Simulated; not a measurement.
# GdCuGa3, PBE +U: a self-consistent calculation at fixed positions

Program: an electronic-structure code (development build), plane waves with its own PAW datasets. The cell is strained, with displaced atoms. It was generated, and needn't be a real material.

## Input

Lengths are in Å, energies in eV and positions fractional. Keys for the starting density, mixing and convergence are left out.

```yaml
crystal:
  lattice:
    - [0.016336, 4.227312, -0.011633]
    - [4.352822, 0.016336, 0.113448]
    - [2.039531, 2.136698, -5.287463]
  atoms:
    - { symbol: Gd, position: [0.124011, 0.119685, 0.755765] }
    - { symbol: Cu, position: [0.509224, 0.523699, 0.960983] }
    - { symbol: Ga, position: [0.872629, 0.350839, 0.264763] }
    - { symbol: Ga, position: [0.383591, 0.877183, 0.260051] }
    - { symbol: Ga, position: [0.719402, 0.73293, 0.544932] }
kpoints:
  mp_grid: { grid: [5, 5, 4], shift: [0.0, 0.5, 0.0] }
magnetization:
  spin_polarized: true
scf:
  occupations: { method: fermi_dirac, width: 0.1393 }
hamiltonian:
  pseudopotentials: { kind: paw }
  xc: pbe
  hubbard:
    projectors: atomic
    sites:
      - { species: Cu, l: d, u_eff: 4.49 }
      - { species: Gd, l: f, u_eff: 5.61 }
basis:
  ecutwfc: 420
```

## Result

- Free energy: -27308.0220 eV per cell, -5461.6044 eV per atom (its zero depends on the PAW datasets)
- Energy extrapolated to zero smearing: -27307.9640 eV per cell
- Valence electrons: 76
- k-points at the start of the run: 51
- Spin: collinear
- Total spin moment of the cell: about 7.2 μB

Electrons near each atom are the smooth valence density's integral over a sphere (radii in Å: Gd 1.40, Cu 1.40, Ga 1.40). The spheres may overlap, only waves up to 11 Å⁻¹ are summed, and the values aren't ionic charges. The spin moments are the program's own, from other spheres that don't overlap.

| Atom | Electrons | Spin moment, μB |
|---|---|---|
| Gd 1 | 15.59 | 7.13 |
| Cu 2 | 18.70 | 0.00 |
| Ga 3 | 12.03 | -0.01 |
| Ga 4 | 12.02 | -0.01 |
| Ga 5 | 12.34 | -0.01 |

Long-wave Fourier components of the smooth valence density, as its integral over the cell times exp(-iG·r), in electrons:

| h k l | d, Å | Re | Im |
|---|---|---|---|
| 0 0 1 | 5.333 | 4.68 | -0.65 |
| 0 1 0 | 4.103 | -6.59 | 2.94 |
| 0 1 1 | 3.953 | -10.0 | -3.87 |
| 1 0 1 | 3.938 | -7.36 | -4.44 |
| 1 0 0 | 3.922 | -9.68 | 2.77 |
| 1 1 1 | 3.043 | 16.0 | 1.28 |
| 1 -1 0 | 3.019 | 15.8 | 3.45 |
| 0 1 -1 | 2.827 | -15.2 | -8.69 |
| 1 0 2 | 2.729 | -15.7 | 9.20 |
| 1 0 -1 | 2.713 | -16.2 | -11.0 |
| 0 1 2 | 2.683 | -16.1 | 10.5 |
| 1 1 0 | 2.681 | 6.55 | -31.5 |
| 1 -1 1 | 2.675 | 8.06 | 32.2 |
| 0 0 2 | 2.666 | -6.63 | 5.27 |

This state isn't known to be the ground state.
